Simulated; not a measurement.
# Rb3Cd3Pr3, a composed functional +U: a self-consistent calculation at fixed positions

Program: an electronic-structure code (development build), plane waves with its own PAW datasets. The cell is disordered. It was generated, and needn't be a real material.

## Input

Lengths are in Å, energies in eV and positions fractional. Keys for the starting density, mixing and convergence are left out.

```yaml
crystal:
  lattice:
    - [6.918525, -1.262571, -1.257673]
    - [-0.342093, 7.072111, 0.750675]
    - [-0.045379, -0.97898, 6.820327]
  atoms:
    - { symbol: Rb, position: [0.73757, 0.526854, 0.18765] }
    - { symbol: Rb, position: [0.684421, 0.325502, 0.671506] }
    - { symbol: Cd, position: [0.294079, 0.826943, 0.910332] }
    - { symbol: Cd, position: [0.066885, 0.9322, 0.176064] }
    - { symbol: Cd, position: [0.212255, 0.188271, 0.517477] }
    - { symbol: Rb, position: [0.297391, 0.643104, 0.416583] }
    - { symbol: Pr, position: [0.732755, 0.843927, 0.776741] }
    - { symbol: Pr, position: [0.215135, 0.372773, 0.943615] }
    - { symbol: Pr, position: [0.661871, 0.011447, 0.239574] }
kpoints:
  mp_grid: { grid: [3, 3, 3], shift: [0.5, 0.0, 0.5] }
magnetization:
  spin_polarized: false
scf:
  occupations: { method: fermi_dirac }
hamiltonian:
  pseudopotentials: { kind: paw }
  xc: { exchange: { slater: 0.82, b88: 0.18 }, correlation: lda }
  hubbard:
    projectors: all-electron-ortho-atomic
    sites: [{ species: Pr, l: f, u_eff: 5.55 }]
basis:
  ecutwfc: 420
```

## Result

- Free energy: -54454.7571 eV per cell, -6050.5286 eV per atom (its zero depends on the PAW datasets)
- Energy extrapolated to zero smearing: -54454.5729 eV per cell
- Valence electrons: 126
- k-points at the start of the run: 14
- Spin: not polarised

Electrons near each atom are the smooth valence density's integral over a sphere (radii in Å: Rb 1.40, Cd 1.40, Pr 1.40). The spheres may overlap, only waves up to 11 Å⁻¹ are summed, and the values aren't ionic charges.

| Atom | Electrons |
|---|---|
| Rb 1 | 7.51 |
| Rb 2 | 7.50 |
| Cd 3 | 18.78 |
| Cd 4 | 18.83 |
| Cd 5 | 18.74 |
| Rb 6 | 7.51 |
| Pr 7 | 10.35 |
| Pr 8 | 10.30 |
| Pr 9 | 10.38 |

Eigenvalues of the Hubbard occupation matrices (for one spin):

- Pr 7 4f: 0.00 0.00 0.00 0.00 0.00 0.01 0.99
- Pr 8 4f: 0.00 0.00 0.00 0.00 0.00 0.01 0.99
- Pr 9 4f: 0.00 0.00 0.00 0.00 0.00 0.01 0.99

Long-wave Fourier components of the smooth valence density, as its integral over the cell times exp(-iG·r), in electrons:

| h k l | d, Å | Re | Im |
|---|---|---|---|
| 0 1 0 | 6.890 | 26.2 | 7.83 |
| 1 0 0 | 6.834 | 5.83 | -26.6 |
| 0 0 1 | 6.786 | 10.9 | -5.01 |
| 1 -1 0 | 5.601 | 12.5 | -3.27 |
| 1 0 -1 | 5.284 | -0.85 | 10.7 |
| 0 1 -1 | 5.033 | 2.50 | 35.7 |
| 0 1 1 | 4.659 | 7.90 | 15.5 |
| 1 -1 -1 | 4.491 | -5.86 | 4.52 |
| 1 0 1 | 4.453 | 6.67 | -13.7 |
| 1 1 0 | 4.341 | 7.57 | -9.19 |
| 1 -1 1 | 4.167 | -23.1 | -9.21 |
| 1 1 -1 | 3.947 | 9.75 | 13.0 |
| 0 2 0 | 3.445 | -4.81 | 22.1 |
| 1 -2 0 | 3.441 | 5.81 | 15.0 |

This state isn't known to be the ground state.
